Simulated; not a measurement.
# Sn2HgPb4, LDA +U: a self-consistent calculation at fixed positions

Program: an electronic-structure code (development build), plane waves with its own PAW datasets. The cell is a known structure type with other elements put in, then strained and with its atoms displaced. It was generated, and needn't be a real material.

## Input

Lengths are in Å, energies in eV and positions fractional. Keys for the starting density, mixing and convergence are left out.

```yaml
crystal:
  lattice:
    - [-0.002945, 5.970911, 0.012214]
    - [6.019259, -0.002945, -0.013957]
    - [3.022112, 2.971771, -5.974973]
  atoms:
    - { symbol: Sn, position: [0.727373, 0.26864, 0.503039] }
    - { symbol: Hg, position: [0.00465, 0.001502, 0.989211] }
    - { symbol: Pb, position: [0.383717, 0.40368, 0.728443] }
    - { symbol: Pb, position: [0.598703, 0.087301, 0.253921] }
    - { symbol: Pb, position: [0.878865, 0.875078, 0.731491] }
    - { symbol: Pb, position: [0.140949, 0.646841, 0.268674] }
    - { symbol: Sn, position: [0.494565, 0.49792, 0.99571] }
kpoints:
  mp_grid: { grid: [4, 4, 3], shift: [0.5, 0.5, 0.0] }
magnetization:
  spin_polarized: false
scf:
  occupations: { method: fermi_dirac }
  lower_state_search: "off"
hamiltonian:
  pseudopotentials: { kind: paw }
  xc: lda
  hubbard:
    projectors: all-electron-ortho-atomic
    sites: [{ species: Hg, l: d, u_eff: 8.55 }]
basis:
  ecutwfc: 420
```

## Result

- Free energy: -71685.7170 eV per cell, -10240.8167 eV per atom (its zero depends on the PAW datasets)
- Energy extrapolated to zero smearing: -71685.6522 eV per cell
- Valence electrons: 104
- k-points at the start of the run: 24
- Spin: not polarised

Electrons near each atom are the smooth valence density's integral over a sphere (radii in Å: Sn 1.40, Hg 1.40, Pb 1.40). The spheres may overlap, only waves up to 11 Å⁻¹ are summed, and the values aren't ionic charges.

| Atom | Electrons |
|---|---|
| Sn 1 | 12.61 |
| Hg 2 | 18.88 |
| Pb 3 | 12.35 |
| Pb 4 | 12.17 |
| Pb 5 | 12.22 |
| Pb 6 | 12.17 |
| Sn 7 | 12.61 |

Eigenvalues of the Hubbard occupation matrices (for one spin):

- Hg 2 5d: 0.99 0.99 0.99 1.00 1.00

Long-wave Fourier components of the smooth valence density, as its integral over the cell times exp(-iG·r), in electrons:

| h k l | d, Å | Re | Im |
|---|---|---|---|
| 0 0 1 | 5.974 | 12.9 | 1.65 |
| 0 1 1 | 5.386 | 9.44 | 6.86 |
| 0 1 0 | 5.366 | 5.69 | -7.09 |
| 1 0 0 | 5.350 | 1.67 | 8.54 |
| 1 0 1 | 5.332 | 4.18 | -8.58 |
| 1 -1 0 | 4.241 | 15.9 | -1.40 |
| 1 1 1 | 4.237 | 14.3 | 1.44 |
| 1 -1 -1 | 3.468 | 31.5 | -32.8 |
| 1 1 2 | 3.457 | 33.2 | -30.3 |
| 1 1 0 | 3.455 | 33.0 | 33.1 |
| 1 -1 1 | 3.448 | 30.3 | 36.9 |
| 0 1 2 | 3.329 | 0.60 | -11.3 |
| 1 0 -1 | 3.320 | 7.41 | -10.8 |
| 0 1 -1 | 3.314 | 4.98 | 10.2 |

This state isn't known to be the ground state.
